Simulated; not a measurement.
# W2Al2B2, PBE: a self-consistent calculation at fixed positions

Program: an electronic-structure code (development build), plane waves with its own PAW datasets. The cell is strained, with displaced atoms. It was generated, and needn't be a real material.

## Input

Lengths are in Å, energies in eV and positions fractional. Keys for the starting density, mixing and convergence are left out.

```yaml
crystal:
  lattice:
    - [3.218477, -0.033732, 0.036746]
    - [1.682495, -6.984869, 0.088088]
    - [-0.035603, 0.031103, -3.078787]
  atoms:
    - { symbol: W, position: [0.898174, 0.188348, 0.754705] }
    - { symbol: W, position: [0.087207, 0.819544, 0.245669] }
    - { symbol: Al, position: [0.275716, 0.398408, 0.218771] }
    - { symbol: Al, position: [0.708227, 0.592901, 0.733748] }
    - { symbol: B, position: [0.444675, 0.078563, 0.253176] }
    - { symbol: B, position: [0.530335, 0.926006, 0.731328] }
kpoints:
  mp_grid: { grid: [6, 3, 6], shift: [0.0, 0.0, 0.5] }
magnetization:
  spin_polarized: false
scf:
  occupations: { method: cold, width: 0.033 }
  lower_state_search: "off"
hamiltonian:
  pseudopotentials: { kind: paw }
  xc: pbe
basis:
  ecutwfc: 420
```

## Result

- Free energy: -22158.0028 eV per cell, -3693.0005 eV per atom (its zero depends on the PAW datasets)
- Energy extrapolated to zero smearing: -22158.0028 eV per cell
- Valence electrons: 40
- k-points at the start of the run: 54
- Spin: not polarised

Electrons near each atom are the smooth valence density's integral over a sphere (radii in Å: W 1.40, Al 1.40, B 1.15). The spheres may overlap, only waves up to 11 Å⁻¹ are summed, and the values aren't ionic charges.

| Atom | Electrons |
|---|---|
| W 1 | 12.79 |
| W 2 | 12.73 |
| Al 3 | 2.76 |
| Al 4 | 2.64 |
| B 5 | 3.30 |
| B 6 | 3.28 |

Long-wave Fourier components of the smooth valence density, as its integral over the cell times exp(-iG·r), in electrons:

| h k l | d, Å | Re | Im |
|---|---|---|---|
| 0 1 0 | 6.966 | 10.7 | -0.42 |
| 0 2 0 | 3.483 | -9.13 | 0.57 |
| 1 1 0 | 3.149 | 9.72 | 0.04 |
| 1 0 0 | 3.121 | 9.69 | 0.34 |
| 0 0 1 | 3.078 | 0.30 | 0.00 |
| 0 1 -1 | 2.836 | -11.0 | 0.15 |
| 0 1 1 | 2.795 | 10.7 | -0.48 |
| 1 2 0 | 2.671 | -3.25 | -0.02 |
| 1 -1 0 | 2.619 | -3.49 | -0.29 |
| 0 2 -1 | 2.329 | -6.45 | 0.29 |
| 0 3 0 | 2.322 | -9.30 | 0.71 |
| 0 2 1 | 2.284 | 5.67 | -0.38 |
| 1 1 -1 | 2.231 | -5.12 | -0.13 |
| 1 0 -1 | 2.211 | 5.96 | 0.26 |

This state isn't known to be the ground state.
